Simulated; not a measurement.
# Pb2Ta6, a composed functional: a self-consistent calculation at fixed positions

Program: an electronic-structure code (development build), plane waves with its own PAW datasets. The cell is a known structure type with other elements put in, at an estimated volume. It was generated, and needn't be a real material.

## Input

Lengths are in Å, energies in eV and positions fractional. Keys for the starting density, mixing and convergence are left out.

```yaml
crystal:
  lattice:
    - [5.143425, 0.0, 0.0]
    - [0.0, 5.143425, 0.0]
    - [0.0, 0.0, 5.143425]
  atoms:
    - { symbol: Pb, position: [0.0, 0.0, 0.0] }
    - { symbol: Pb, position: [0.5, 0.5, 0.5] }
    - { symbol: Ta, position: [0.25, 0.0, 0.5] }
    - { symbol: Ta, position: [0.5, 0.75, 0.0] }
    - { symbol: Ta, position: [0.75, 0.0, 0.5] }
    - { symbol: Ta, position: [0.5, 0.25, 0.0] }
    - { symbol: Ta, position: [0.0, 0.5, 0.75] }
    - { symbol: Ta, position: [0.0, 0.5, 0.25] }
kpoints:
  mp_grid: { grid: [4, 4, 4], shift: [0.5, 0.5, 0.5] }
magnetization:
  spin_polarized: false
scf:
  occupations: { method: fermi_dirac, width: 0.0469 }
  lower_state_search: "off"
hamiltonian:
  pseudopotentials: { kind: paw }
  xc: { exchange: slater, correlation: pbe }
basis:
  ecutwfc: 420
```

## Result

- Free energy: -80598.1809 eV per cell, -10074.7726 eV per atom (its zero depends on the PAW datasets)
- Energy extrapolated to zero smearing: -80598.1403 eV per cell
- Valence electrons: 106
- k-points at the start of the run: 4
- Spin: not polarised

Electrons near each atom are the smooth valence density's integral over a sphere (radii in Å: Pb 1.40, Ta 1.40). The spheres may overlap, only waves up to 11 Å⁻¹ are summed, and the values aren't ionic charges.

| Atom | Electrons |
|---|---|
| Pb 1 | 12.63 |
| Pb 2 | 12.63 |
| Ta 3 | 11.54 |
| Ta 4 | 11.54 |
| Ta 5 | 11.54 |
| Ta 6 | 11.54 |
| Ta 7 | 11.54 |
| Ta 8 | 11.54 |

Long-wave Fourier components of the smooth valence density, as its integral over the cell times exp(-iG·r), in electrons:

| h k l | d, Å | Re | Im |
|---|---|---|---|
| 0 1 1 | 3.637 | 1.68 | 0.00 |
| 0 1 -1 | 3.637 | 1.68 | 0.00 |
| 1 0 1 | 3.637 | 1.68 | 0.00 |
| 1 0 -1 | 3.637 | 1.68 | 0.00 |
| 1 1 0 | 3.637 | 1.68 | 0.00 |
| 1 -1 0 | 3.637 | 1.68 | 0.00 |
| 0 0 2 | 2.572 | 23.3 | 0.00 |
| 0 2 0 | 2.572 | 23.3 | 0.00 |
| 2 0 0 | 2.572 | 23.3 | 0.00 |
| 0 1 2 | 2.300 | 17.7 | 0.00 |
| 0 1 -2 | 2.300 | 17.7 | 0.00 |
| 0 2 1 | 2.300 | -17.7 | 0.00 |
| 0 2 -1 | 2.300 | -17.7 | 0.00 |
| 1 0 2 | 2.300 | -17.7 | 0.00 |

This state isn't known to be the ground state.
